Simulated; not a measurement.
# CuAuF3, a composed functional: a self-consistent calculation at fixed positions

Program: an electronic-structure code (development build), plane waves with its own PAW datasets. The cell is a known structure type with other elements put in, at an estimated volume. It was generated, and needn't be a real material.

## Input

Lengths are in Å, energies in eV and positions fractional. Keys for the starting density, mixing and convergence are left out.

```yaml
crystal:
  lattice:
    - [3.78583927, 0.0, 0.0]
    - [0.0, 3.78583927, 0.0]
    - [0.0, 0.0, 3.78583927]
  atoms:
    - { symbol: Cu, position: [0.5, 0.5, 0.5], spin: 1.0 }
    - { symbol: Au, position: [0.0, 0.0, 0.0], spin: 0.0 }
    - { symbol: F, position: [0.5, 0.5, 0.0], spin: 0.0 }
    - { symbol: F, position: [0.0, 0.5, 0.5], spin: 0.0 }
    - { symbol: F, position: [0.5, 0.0, 0.5], spin: 0.0 }
kpoints:
  mp_grid: { grid: [5, 5, 5], shift: [0, 0, 0] }
magnetization:
  spin_polarized: true
scf:
  occupations: { method: fermi_dirac, width: 0.0404 }
hamiltonian:
  pseudopotentials: { kind: paw }
  xc:
    exchange: pbe
    correlation: pbe
    exx: { coeff: 0.419, omega: 0.16 }
basis:
  ecutwfc: 420
```

## Result

- Free energy: -22199.0190 eV per cell, -4439.8038 eV per atom (its zero depends on the PAW datasets)
- Energy extrapolated to zero smearing: -22199.0190 eV per cell
- Valence electrons: 59
- k-points at the start of the run: 10
- Spin: collinear
- Total spin moment of the cell: about 1.0 μB

Electrons near each atom are the smooth valence density's integral over a sphere (radii in Å: Cu 1.40, Au 1.40, F 0.96). The spheres may overlap, only waves up to 11 Å⁻¹ are summed, and the values aren't ionic charges. The spin moments are the program's own, from other spheres that don't overlap.

| Atom | Electrons | Spin moment, μB |
|---|---|---|
| Cu 1 | 19.68 | 0.89 |
| Au 2 | 17.52 | 0.00 |
| F 3 | 6.83 | 0.02 |
| F 4 | 6.83 | 0.02 |
| F 5 | 6.82 | 0.07 |

Long-wave Fourier components of the smooth valence density, as its integral over the cell times exp(-iG·r), in electrons:

| h k l | d, Å | Re | Im |
|---|---|---|---|
| 0 0 1 | 3.786 | -7.81 | 0.00 |
| 0 1 0 | 3.786 | -7.90 | 0.00 |
| 1 0 0 | 3.786 | -7.81 | 0.00 |
| 0 1 1 | 2.677 | 19.2 | 0.00 |
| 0 1 -1 | 2.677 | 19.2 | 0.00 |
| 1 0 1 | 2.677 | 19.1 | 0.00 |
| 1 0 -1 | 2.677 | 19.1 | 0.00 |
| 1 1 0 | 2.677 | 19.2 | 0.00 |
| 1 -1 0 | 2.677 | 19.2 | 0.00 |
| 1 1 1 | 2.186 | 9.41 | 0.00 |
| 1 1 -1 | 2.186 | 9.41 | 0.00 |
| 1 -1 1 | 2.186 | 9.41 | 0.00 |
| 1 -1 -1 | 2.186 | 9.41 | 0.00 |
| 0 0 2 | 1.893 | 28.8 | 0.00 |

This state isn't known to be the ground state.
